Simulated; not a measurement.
# Si2Rh4Ce2, PBE: a self-consistent calculation at fixed positions

Program: an electronic-structure code (development build), plane waves with its own PAW datasets. The cell matches entry 1533784 of the Crystallography Open Database, at 0.996 times its volume per atom.

## Input

Lengths are in Å, energies in eV and positions fractional. Keys for the starting density, mixing and convergence are left out.

```yaml
crystal:
  lattice:
    - [2.01766075, 8.85188556, 0.0]
    - [2.01766075, -8.85188556, 0.0]
    - [0.0, 0.0, -4.06148275]
  atoms:
    - { symbol: Si, position: [0.3203, 0.6797, 0.75] }
    - { symbol: Si, position: [0.6797, 0.3203, 0.25] }
    - { symbol: Rh, position: [0.75019, 0.24981, 0.75], spin: 1.0 }
    - { symbol: Rh, position: [0.24981, 0.75019, 0.25], spin: 1.0 }
    - { symbol: Ce, position: [0.09897, 0.90103, 0.75], spin: 1.0 }
    - { symbol: Ce, position: [0.90103, 0.09897, 0.25], spin: 1.0 }
    - { symbol: Rh, position: [0.45339, 0.54661, 0.75], spin: 1.0 }
    - { symbol: Rh, position: [0.54661, 0.45339, 0.25], spin: 1.0 }
kpoints:
  mp_grid: { grid: [5, 5, 5], shift: [0.0, 0.0, 0.5] }
magnetization:
  spin_polarized: true
scf:
  occupations: { method: gaussian, width: 0.0218 }
hamiltonian:
  pseudopotentials: { kind: paw }
  xc: pbe
basis:
  ecutwfc: 420
```

## Result

- Free energy: -40042.1913 eV per cell, -5005.2739 eV per atom (its zero depends on the PAW datasets)
- Energy extrapolated to zero smearing: -40042.1899 eV per cell
- Valence electrons: 100
- k-points at the start of the run: 27
- Spin: collinear
- Total spin moment of the cell: about 1.3 μB

Electrons near each atom are the smooth valence density's integral over a sphere (radii in Å: Si 1.40, Rh 1.40, Ce 1.40). The spheres may overlap, only waves up to 11 Å⁻¹ are summed, and the values aren't ionic charges. The spin moments are the program's own, from other spheres that don't overlap.

| Atom | Electrons | Spin moment, μB |
|---|---|---|
| Si 1 | 4.03 | 0.00 |
| Si 2 | 4.03 | 0.00 |
| Rh 3 | 16.60 | -0.01 |
| Rh 4 | 16.60 | -0.01 |
| Ce 5 | 9.34 | 0.56 |
| Ce 6 | 9.34 | 0.56 |
| Rh 7 | 16.44 | -0.03 |
| Rh 8 | 16.44 | -0.03 |

Long-wave Fourier components of the smooth valence density, as its integral over the cell times exp(-iG·r), in electrons:

| h k l | d, Å | Re | Im |
|---|---|---|---|
| 1 -1 0 | 8.852 | -2.97 | 0.00 |
| 2 -2 0 | 4.426 | 25.0 | 0.00 |
| 0 1 0 | 3.934 | -15.6 | 0.00 |
| 1 0 0 | 3.934 | -15.6 | 0.00 |
| 1 -1 1 | 3.692 | -4.88 | 0.00 |
| 1 -1 -1 | 3.692 | 4.88 | 0.00 |
| 1 -2 0 | 3.331 | -15.3 | 0.00 |
| 2 -1 0 | 3.331 | -15.3 | 0.00 |
| 2 -2 1 | 2.993 | -12.0 | 0.00 |
| 2 -2 -1 | 2.993 | 12.0 | 0.00 |
| 3 -3 0 | 2.951 | -30.7 | 0.00 |
| 0 1 1 | 2.826 | 8.08 | 0.00 |
| 0 1 -1 | 2.826 | -8.08 | 0.00 |
| 1 0 1 | 2.826 | -8.08 | 0.00 |

This state isn't known to be the ground state. An open f shell has many self-consistent states, and a run often ends in a higher one.
